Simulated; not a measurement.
# ErNi5, PBE: a self-consistent calculation at fixed positions

Program: an electronic-structure code (development build), plane waves with its own PAW datasets. The cell is a known structure type with other elements put in, then strained and with its atoms displaced. It was generated, and needn't be a real material.

## Input

Lengths are in Å, energies in eV and positions fractional. Keys for the starting density, mixing and convergence are left out.

```yaml
crystal:
  lattice:
    - [2.36967, 4.100368, -0.005382]
    - [-2.381029, 4.106926, -0.004305]
    - [-0.000866, -0.004495, 3.822105]
  atoms:
    - { symbol: Er, position: [0.005917, 0.983883, 0.979815] }
    - { symbol: Ni, position: [0.372536, 0.267109, 0.983778] }
    - { symbol: Ni, position: [0.613056, 0.72765, 0.993656] }
    - { symbol: Ni, position: [0.511623, 0.484082, 0.505541] }
    - { symbol: Ni, position: [0.538204, 0.996521, 0.509861] }
    - { symbol: Ni, position: [0.994293, 0.494173, 0.47117] }
kpoints:
  mp_grid: { grid: [5, 5, 5], shift: [0.0, 0.5, 0.5] }
magnetization:
  spin_polarized: false
scf:
  occupations: { method: fermi_dirac }
  lower_state_search: "off"
hamiltonian:
  pseudopotentials: { kind: paw }
  xc: pbe
basis:
  ecutwfc: 420
```

## Result

- Free energy: -41284.8697 eV per cell, -6880.8116 eV per atom (its zero depends on the PAW datasets)
- Energy extrapolated to zero smearing: -41284.4607 eV per cell
- Valence electrons: 112
- k-points at the start of the run: 63
- Spin: not polarised

Electrons near each atom are the smooth valence density's integral over a sphere (radii in Å: Er 1.40, Ni 1.38). The spheres may overlap, only waves up to 11 Å⁻¹ are summed, and the values aren't ionic charges.

| Atom | Electrons |
|---|---|
| Er 1 | 20.23 |
| Ni 2 | 18.31 |
| Ni 3 | 18.31 |
| Ni 4 | 18.04 |
| Ni 5 | 18.47 |
| Ni 6 | 17.94 |

Long-wave Fourier components of the smooth valence density, as its integral over the cell times exp(-iG·r), in electrons:

| h k l | d, Å | Re | Im |
|---|---|---|---|
| 0 1 0 | 4.117 | -1.95 | -0.08 |
| 1 0 0 | 4.107 | -20.0 | 3.68 |
| 1 1 0 | 4.104 | -15.9 | 2.62 |
| 0 0 1 | 3.822 | 1.76 | 3.00 |
| 0 1 -1 | 2.802 | 22.8 | -1.37 |
| 1 1 -1 | 2.800 | 11.9 | -5.02 |
| 1 0 -1 | 2.800 | 7.04 | -2.68 |
| 0 1 1 | 2.800 | 23.9 | 7.15 |
| 1 0 1 | 2.796 | 8.11 | -9.07 |
| 1 1 1 | 2.794 | 9.76 | 0.25 |
| 1 -1 0 | 2.375 | 18.6 | -0.12 |
| 1 2 0 | 2.374 | 21.0 | 5.71 |
| 2 1 0 | 2.368 | 22.2 | -3.17 |
| 0 2 0 | 2.058 | 21.4 | 4.81 |

This state isn't known to be the ground state.
